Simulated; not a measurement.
# N4Be4Ca2, a composed functional: a self-consistent calculation at fixed positions

Program: an electronic-structure code (development build), plane waves with its own PAW datasets. The cell is disordered. It was generated, and needn't be a real material.

## Input

Lengths are in Å, energies in eV and positions fractional. Keys for the starting density, mixing and convergence are left out.

```yaml
crystal:
  lattice:
    - [5.044782, 0.950694, -0.159574]
    - [0.341574, 4.367702, 0.843728]
    - [-1.091538, -0.730625, 5.485913]
  atoms:
    - { symbol: "N", position: [0.742994, 0.394747, 0.807882] }
    - { symbol: "N", position: [0.632028, 0.842917, 0.21558] }
    - { symbol: "N", position: [0.224615, 0.950309, 0.070046] }
    - { symbol: "N", position: [0.912781, 0.999606, 0.670783] }
    - { symbol: Be, position: [0.308262, 0.523948, 0.228878] }
    - { symbol: Be, position: [0.360316, 0.270376, 0.925695] }
    - { symbol: Be, position: [0.085789, 0.572875, 0.614191] }
    - { symbol: Be, position: [0.876763, 0.813066, 0.979348] }
    - { symbol: Ca, position: [0.445302, 0.899682, 0.582298] }
    - { symbol: Ca, position: [0.849514, 0.278089, 0.259925] }
kpoints:
  mp_grid: { grid: [4, 4, 4], shift: [0.0, 0.5, 0.5] }
magnetization:
  spin_polarized: false
scf:
  occupations: { method: fermi_dirac, width: 0.0227 }
  lower_state_search: "off"
hamiltonian:
  pseudopotentials: { kind: paw }
  xc:
    exchange: { pbe: { weight: 1.0, kappa: 1.171, mu: 0.2786 } }
    correlation: pbe
basis:
  ecutwfc: 420
```

## Result

- Free energy: -5599.9945 eV per cell, -559.9994 eV per atom (its zero depends on the PAW datasets)
- Energy extrapolated to zero smearing: -5599.9915 eV per cell
- Valence electrons: 48
- k-points at the start of the run: 32
- Spin: not polarised

Electrons near each atom are the smooth valence density's integral over a sphere (radii in Å: N 1.02, Be 1.31, Ca 1.40). The spheres may overlap, only waves up to 11 Å⁻¹ are summed, and the values aren't ionic charges.

| Atom | Electrons |
|---|---|
| N 1 | 4.47 |
| N 2 | 4.58 |
| N 3 | 4.61 |
| N 4 | 4.61 |
| Be 5 | 1.82 |
| Be 6 | 1.84 |
| Be 7 | 1.71 |
| Be 8 | 1.95 |
| Ca 9 | 8.62 |
| Ca 10 | 8.72 |

Long-wave Fourier components of the smooth valence density, as the integral over the cell of the density times exp(-iG·r), in electrons:

| h k l | d, Å | Re | Im |
|---|---|---|---|
| 0 0 1 | 5.437 | -1.36 | -1.90 |
| 1 0 0 | 4.797 | -0.74 | 7.25 |
| 0 1 0 | 4.293 | 9.82 | -0.21 |
| 1 0 -1 | 4.185 | 1.12 | 0.72 |
| 1 1 0 | 3.738 | 3.76 | -12.3 |
| 0 1 1 | 3.566 | -5.47 | -1.36 |
| 1 1 -1 | 3.251 | 5.45 | -0.85 |
| 1 0 1 | 3.203 | 4.71 | -1.93 |
| 0 1 -1 | 3.202 | -0.87 | -2.83 |
| 1 1 1 | 2.934 | -0.38 | 1.27 |
| 1 -1 0 | 2.841 | -8.16 | 3.09 |
| 1 -1 -1 | 2.795 | -1.24 | -8.16 |
| 0 0 2 | 2.718 | -6.98 | -8.17 |
| 1 0 -2 | 2.688 | -0.22 | -14.2 |

This state isn't known to be the ground state.
